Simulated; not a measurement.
# S4Ba2Ir2, r2SCAN: a self-consistent calculation at fixed positions

Program: an electronic-structure code (development build), plane waves with its own PAW datasets. The cell is a known structure type with other elements put in, at an estimated volume. It was generated, and needn't be a real material.

## Input

Lengths are in Å, energies in eV and positions fractional. Keys for the starting density, mixing and convergence are left out.

```yaml
crystal:
  lattice:
    - [4.50487282, 0.0, 0.0]
    - [0.0, 4.50487282, 0.0]
    - [0.0, 0.0, 9.04330364]
  atoms:
    - { symbol: S, position: [0.75, 0.25, 0.5] }
    - { symbol: S, position: [0.25, 0.75, 0.5] }
    - { symbol: S, position: [0.25, 0.25, 0.1528] }
    - { symbol: S, position: [0.75, 0.75, 0.8472] }
    - { symbol: Ba, position: [0.25, 0.25, 0.8048] }
    - { symbol: Ba, position: [0.75, 0.75, 0.1952] }
    - { symbol: Ir, position: [0.25, 0.25, 0.4135] }
    - { symbol: Ir, position: [0.75, 0.75, 0.5865] }
kpoints:
  mp_grid: { grid: [4, 4, 2], shift: [0.5, 0.5, 0.0] }
magnetization:
  spin_polarized: false
scf:
  occupations: { method: fermi_dirac }
  lower_state_search: "off"
hamiltonian:
  pseudopotentials: { kind: paw }
  xc: r2scan
basis:
  ecutwfc: 500
```

## Result

- Free energy: -39459.2660 eV per cell, -4932.4083 eV per atom (its zero depends on the PAW datasets)
- Energy extrapolated to zero smearing: -39459.2049 eV per cell
- Valence electrons: 78
- k-points at the start of the run: 6
- Spin: not polarised

Electrons near each atom are the smooth valence density's integral over a sphere (radii in Å: S 1.32, Ba 1.40, Ir 1.40). The spheres may overlap, only waves up to 11 Å⁻¹ are summed, and the values aren't ionic charges.

| Atom | Electrons |
|---|---|
| S 1 | 5.68 |
| S 2 | 5.68 |
| S 3 | 5.43 |
| S 4 | 5.43 |
| Ba 5 | 7.35 |
| Ba 6 | 7.35 |
| Ir 7 | 16.21 |
| Ir 8 | 16.21 |

Long-wave Fourier components of the smooth valence density, as its integral over the cell times exp(-iG·r), in electrons:

| h k l | d, Å | Re | Im |
|---|---|---|---|
| 0 0 1 | 9.043 | -26.0 | 0.00 |
| 0 0 2 | 4.522 | 8.62 | 0.00 |
| 0 1 1 | 4.032 | -9.48 | 0.00 |
| 0 1 -1 | 4.032 | 9.48 | 0.00 |
| 1 0 1 | 4.032 | -9.48 | 0.00 |
| 1 0 -1 | 4.032 | 9.48 | 0.00 |
| 0 1 2 | 3.191 | 17.9 | 0.00 |
| 0 1 -2 | 3.191 | -17.9 | 0.00 |
| 1 0 2 | 3.191 | 17.9 | 0.00 |
| 1 0 -2 | 3.191 | -17.9 | 0.00 |
| 1 1 0 | 3.185 | -28.8 | 0.00 |
| 1 -1 0 | 3.185 | 28.8 | 0.00 |
| 0 0 3 | 3.014 | -15.1 | 0.00 |
| 1 1 1 | 3.005 | 6.58 | 0.00 |

This state isn't known to be the ground state.
